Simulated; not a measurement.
# Ni4Se2, BLYP: a self-consistent calculation at fixed positions

Program: an electronic-structure code (development build), plane waves with its own PAW datasets. The cell is a known structure type with other elements put in, at an estimated volume. It was generated, and needn't be a real material.

## Input

Lengths are in Å, energies in eV and positions fractional. Keys for the starting density, mixing and convergence are left out.

```yaml
crystal:
  lattice:
    - [0.0, 3.545143, 3.545143]
    - [3.545143, 0.0, 3.545143]
    - [3.545143, 3.545143, 0.0]
  atoms:
    - { symbol: Ni, position: [0.625, 0.625, 0.625] }
    - { symbol: Ni, position: [0.125, 0.625, 0.625] }
    - { symbol: Ni, position: [0.625, 0.625, 0.125] }
    - { symbol: Ni, position: [0.625, 0.125, 0.625] }
    - { symbol: Se, position: [0.0, 0.0, 0.0] }
    - { symbol: Se, position: [0.25, 0.25, 0.25] }
kpoints:
  mp_grid: { grid: [5, 5, 5], shift: [0.0, 0.0, 0.0] }
magnetization:
  spin_polarized: false
scf:
  occupations: { method: fermi_dirac }
  lower_state_search: "off"
hamiltonian:
  pseudopotentials: { kind: paw }
  xc: blyp
basis:
  ecutwfc: 420
```

## Result

- Free energy: -34350.7527 eV per cell, -5725.1255 eV per atom (its zero depends on the PAW datasets)
- Energy extrapolated to zero smearing: -34350.5958 eV per cell
- Valence electrons: 104
- k-points at the start of the run: 10
- Spin: not polarised

Electrons near each atom are the smooth valence density's integral over a sphere (radii in Å: Ni 1.38, Se 1.40). The spheres may overlap, only waves up to 11 Å⁻¹ are summed, and the values aren't ionic charges.

| Atom | Electrons |
|---|---|
| Ni 1 | 17.50 |
| Ni 2 | 17.50 |
| Ni 3 | 17.50 |
| Ni 4 | 17.50 |
| Se 5 | 14.67 |
| Se 6 | 14.67 |

Long-wave Fourier components of the smooth valence density, as its integral over the cell times exp(-iG·r), in electrons:

| h k l | d, Å | Re | Im |
|---|---|---|---|
| 0 1 0 | 4.094 | -8.98 | 8.98 |
| 1 0 0 | 4.094 | -8.98 | 8.98 |
| 0 0 1 | 4.094 | -8.98 | 8.98 |
| 1 1 1 | 4.094 | -8.98 | -8.98 |
| 1 -1 0 | 2.507 | 19.1 | 0.00 |
| 0 1 -1 | 2.507 | 19.1 | 0.00 |
| 1 0 -1 | 2.507 | 19.1 | 0.00 |
| 1 2 1 | 2.507 | 19.1 | 0.00 |
| 2 1 1 | 2.507 | 19.1 | 0.00 |
| 1 1 2 | 2.507 | 19.1 | 0.00 |
| 0 2 1 | 2.138 | 23.9 | 23.9 |
| 1 2 0 | 2.138 | 23.9 | 23.9 |
| 1 -1 1 | 2.138 | 23.9 | -23.9 |
| 1 -1 -1 | 2.138 | 23.9 | 23.9 |

This state isn't known to be the ground state.
